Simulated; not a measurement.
# Cl10Pa2, PBE: a self-consistent calculation at fixed positions

Program: an electronic-structure code (development build), plane waves with its own PAW datasets. The cell matches entry 2310374 of the Crystallography Open Database, at 1.030 times its volume per atom.

## Input

Lengths are in Å, energies in eV and positions fractional. Keys for the starting density, mixing and convergence are left out.

```yaml
crystal:
  lattice:
    - [4.02508, 5.732077, 0.0]
    - [4.02508, -5.732077, 0.0]
    - [2.242379, 0.0, -8.140903]
  atoms:
    - { symbol: Cl, position: [0.2885, 0.7115, 0.75] }
    - { symbol: Cl, position: [0.7115, 0.2885, 0.25] }
    - { symbol: Cl, position: [0.3818, 0.2544, 0.6635] }
    - { symbol: Cl, position: [0.7456, 0.6182, 0.8365] }
    - { symbol: Cl, position: [0.6182, 0.7456, 0.3365] }
    - { symbol: Cl, position: [0.2544, 0.3818, 0.1635] }
    - { symbol: Cl, position: [0.1234, 0.8654, 0.4376] }
    - { symbol: Cl, position: [0.1346, 0.8766, 0.0624] }
    - { symbol: Cl, position: [0.8766, 0.1346, 0.5624] }
    - { symbol: Cl, position: [0.8654, 0.1234, 0.9376] }
    - { symbol: Pa, position: [0.0717, 0.9283, 0.75] }
    - { symbol: Pa, position: [0.9283, 0.0717, 0.25] }
kpoints:
  mp_grid: { grid: [3, 3, 3], shift: [0.5, 0.5, 0.5] }
magnetization:
  spin_polarized: false
scf:
  occupations: { method: fermi_dirac }
  lower_state_search: "off"
hamiltonian:
  pseudopotentials: { kind: paw }
  xc: pbe
basis:
  ecutwfc: 420
```

## Result

- Free energy: -38112.7370 eV per cell, -3176.0614 eV per atom (its zero depends on the PAW datasets)
- Energy extrapolated to zero smearing: -38112.7370 eV per cell
- Valence electrons: 96
- k-points at the start of the run: 10
- Spin: not polarised

Electrons near each atom are the smooth valence density's integral over a sphere (radii in Å: Cl 1.28, Pa 1.40). The spheres may overlap, only waves up to 11 Å⁻¹ are summed, and the values aren't ionic charges.

| Atom | Electrons |
|---|---|
| Cl 1 | 6.23 |
| Cl 2 | 6.23 |
| Cl 3 | 6.23 |
| Cl 4 | 6.23 |
| Cl 5 | 6.23 |
| Cl 6 | 6.23 |
| Cl 7 | 6.23 |
| Cl 8 | 6.23 |
| Cl 9 | 6.23 |
| Cl 10 | 6.23 |
| Pa 11 | 9.72 |
| Pa 12 | 9.72 |

Long-wave Fourier components of the smooth valence density, as its integral over the cell times exp(-iG·r), in electrons:

| h k l | d, Å | Re | Im |
|---|---|---|---|
| 0 1 0 | 6.427 | 22.3 | 0.00 |
| 1 0 0 | 6.427 | 22.3 | 0.00 |
| 1 -1 0 | 5.732 | 16.1 | 0.00 |
| 0 1 1 | 5.689 | -13.5 | 0.00 |
| 1 0 1 | 5.689 | 13.5 | 0.00 |
| 1 -1 1 | 4.687 | 12.7 | 0.00 |
| 1 -1 -1 | 4.687 | -12.7 | 0.00 |
| 0 1 -1 | 4.578 | 5.10 | 0.00 |
| 1 0 -1 | 4.578 | -5.10 | 0.00 |
| 0 0 2 | 4.071 | -19.0 | 0.00 |
| 1 1 0 | 3.881 | 28.6 | 0.00 |
| 0 1 2 | 3.842 | -11.4 | 0.00 |
| 1 0 2 | 3.842 | -11.4 | 0.00 |
| 1 -2 0 | 3.428 | -6.93 | 0.00 |

This state isn't known to be the ground state.
